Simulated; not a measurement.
# Eu2Si4, PBE: a self-consistent calculation at fixed positions

Program: an electronic-structure code (development build), plane waves with its own PAW datasets. The cell is a known structure type with other elements put in, then strained and with its atoms displaced. It was generated, and needn't be a real material.

## Input

Lengths are in Å, energies in eV and positions fractional. Keys for the starting density, mixing and convergence are left out.

```yaml
crystal:
  lattice:
    - [-2.327695, 3.763506, 3.734661]
    - [4.663616, 0.049099, -0.044016]
    - [2.408283, 3.795158, -3.717242]
  atoms:
    - { symbol: Eu, position: [0.256207, 0.019487, 0.18937] }
    - { symbol: Eu, position: [0.73012, 0.945612, 0.819402] }
    - { symbol: Si, position: [0.046193, 0.612511, 0.754573] }
    - { symbol: Si, position: [0.718843, 0.698846, 0.369728] }
    - { symbol: Si, position: [0.898732, 0.392321, 0.23192] }
    - { symbol: Si, position: [0.304093, 0.299714, 0.604877] }
kpoints:
  mp_grid: { grid: [4, 5, 4], shift: [0.0, 0.0, 0.0] }
magnetization:
  spin_polarized: false
scf:
  occupations: { method: fermi_dirac }
  lower_state_search: "off"
hamiltonian:
  pseudopotentials: { kind: paw }
  xc: pbe
basis:
  ecutwfc: 420
```

## Result

- Free energy: -20064.3365 eV per cell, -3344.0561 eV per atom (its zero depends on the PAW datasets)
- Energy extrapolated to zero smearing: -20063.5573 eV per cell
- Valence electrons: 50
- k-points at the start of the run: 42
- Spin: not polarised

Electrons near each atom are the smooth valence density's integral over a sphere (radii in Å: Eu 1.40, Si 1.40). The spheres may overlap, only waves up to 11 Å⁻¹ are summed, and the values aren't ionic charges.

| Atom | Electrons |
|---|---|
| Eu 1 | 14.81 |
| Eu 2 | 14.83 |
| Si 3 | 3.19 |
| Si 4 | 3.29 |
| Si 5 | 3.26 |
| Si 6 | 3.13 |

Long-wave Fourier components of the smooth valence density, as its integral over the cell times exp(-iG·r), in electrons:

| h k l | d, Å | Re | Im |
|---|---|---|---|
| 1 0 0 | 5.303 | 1.12 | 0.86 |
| 0 0 1 | 5.277 | 7.36 | -0.61 |
| 0 1 1 | 4.006 | 4.96 | 0.58 |
| 1 -1 -1 | 3.980 | 19.1 | -0.66 |
| 1 -1 0 | 3.931 | 3.68 | -1.30 |
| 0 1 0 | 3.912 | 18.7 | 2.55 |
| 1 0 1 | 3.779 | -16.9 | 0.12 |
| 1 0 -1 | 3.703 | 17.2 | 1.54 |
| 0 1 2 | 2.762 | -15.0 | -1.00 |
| 1 1 1 | 2.746 | -18.4 | -2.46 |
| 1 -1 -2 | 2.739 | 12.3 | 0.01 |
| 2 -1 -1 | 2.721 | -6.26 | 0.25 |
| 2 -1 0 | 2.720 | -19.1 | -0.04 |
| 1 1 0 | 2.701 | -7.13 | -0.76 |

This state isn't known to be the ground state.
